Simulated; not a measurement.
# Mn2Hg2, a composed functional +U: a self-consistent calculation at fixed positions

Program: an electronic-structure code (development build), plane waves with its own PAW datasets. The cell is a known structure type with other elements put in, at an estimated volume. It was generated, and needn't be a real material.

## Input

Lengths are in Å, energies in eV and positions fractional. Keys for the starting density, mixing and convergence are left out.

```yaml
crystal:
  lattice:
    - [6.60479, 0.0, 0.0]
    - [0.0, 3.302395, 0.0]
    - [0.0, 0.0, 3.302395]
  atoms:
    - { symbol: Mn, position: [0.25, 0.5, 0.5], spin: 4.5 }
    - { symbol: Mn, position: [0.75, 0.5, 0.5], spin: -4.5 }
    - { symbol: Hg, position: [0.0, 0.0, 0.0] }
    - { symbol: Hg, position: [0.5, 0.0, 0.0] }
kpoints:
  mp_grid: { grid: [3, 5, 5], shift: [0.5, 0.5, 0.5] }
magnetization:
  spin_polarized: true
scf:
  occupations: { method: fermi_dirac }
hamiltonian:
  pseudopotentials: { kind: paw }
  xc: { exchange: rpw86, correlation: lyp }
  hubbard:
    projectors: all-electron-ortho-atomic
    sites: [{ species: Mn, l: d, u_eff: 4.95 }]
basis:
  ecutwfc: 420
```

## Result

- Free energy: -35601.4261 eV per cell, -8900.3565 eV per atom (its zero depends on the PAW datasets)
- Energy extrapolated to zero smearing: -35601.3969 eV per cell
- Valence electrons: 70
- k-points at the start of the run: 12
- Spin: collinear
- Total spin moment of the cell: about 0.0 μB

Electrons near each atom are the smooth valence density's integral over a sphere (radii in Å: Mn 1.40, Hg 1.40). The spheres may overlap, only waves up to 11 Å⁻¹ are summed, and the values aren't ionic charges. The spin moments are the program's own, from other spheres that don't overlap.

| Atom | Electrons | Spin moment, μB |
|---|---|---|
| Mn 1 | 14.02 | 4.39 |
| Mn 2 | 14.02 | -4.39 |
| Hg 3 | 18.80 | 0.00 |
| Hg 4 | 18.80 | 0.00 |

Long-wave Fourier components of the smooth valence density, as its integral over the cell times exp(-iG·r), in electrons:

| h k l | d, Å | Re | Im |
|---|---|---|---|
| 0 0 1 | 3.302 | 5.17 | 0.00 |
| 0 1 0 | 3.302 | 5.17 | 0.00 |
| 2 0 0 | 3.302 | 5.16 | 0.00 |
| 0 1 1 | 2.335 | 36.5 | 0.00 |
| 0 1 -1 | 2.335 | 36.5 | 0.00 |
| 2 0 1 | 2.335 | 36.5 | 0.00 |
| 2 0 -1 | 2.335 | 36.5 | 0.00 |
| 2 1 0 | 2.335 | 36.5 | 0.00 |
| 2 -1 0 | 2.335 | 36.5 | 0.00 |
| 2 1 1 | 1.907 | -0.21 | 0.00 |
| 2 1 -1 | 1.907 | -0.21 | 0.00 |
| 2 -1 1 | 1.907 | -0.21 | 0.00 |
| 2 -1 -1 | 1.907 | -0.21 | 0.00 |
| 0 0 2 | 1.651 | 22.8 | 0.00 |

This state isn't known to be the ground state.
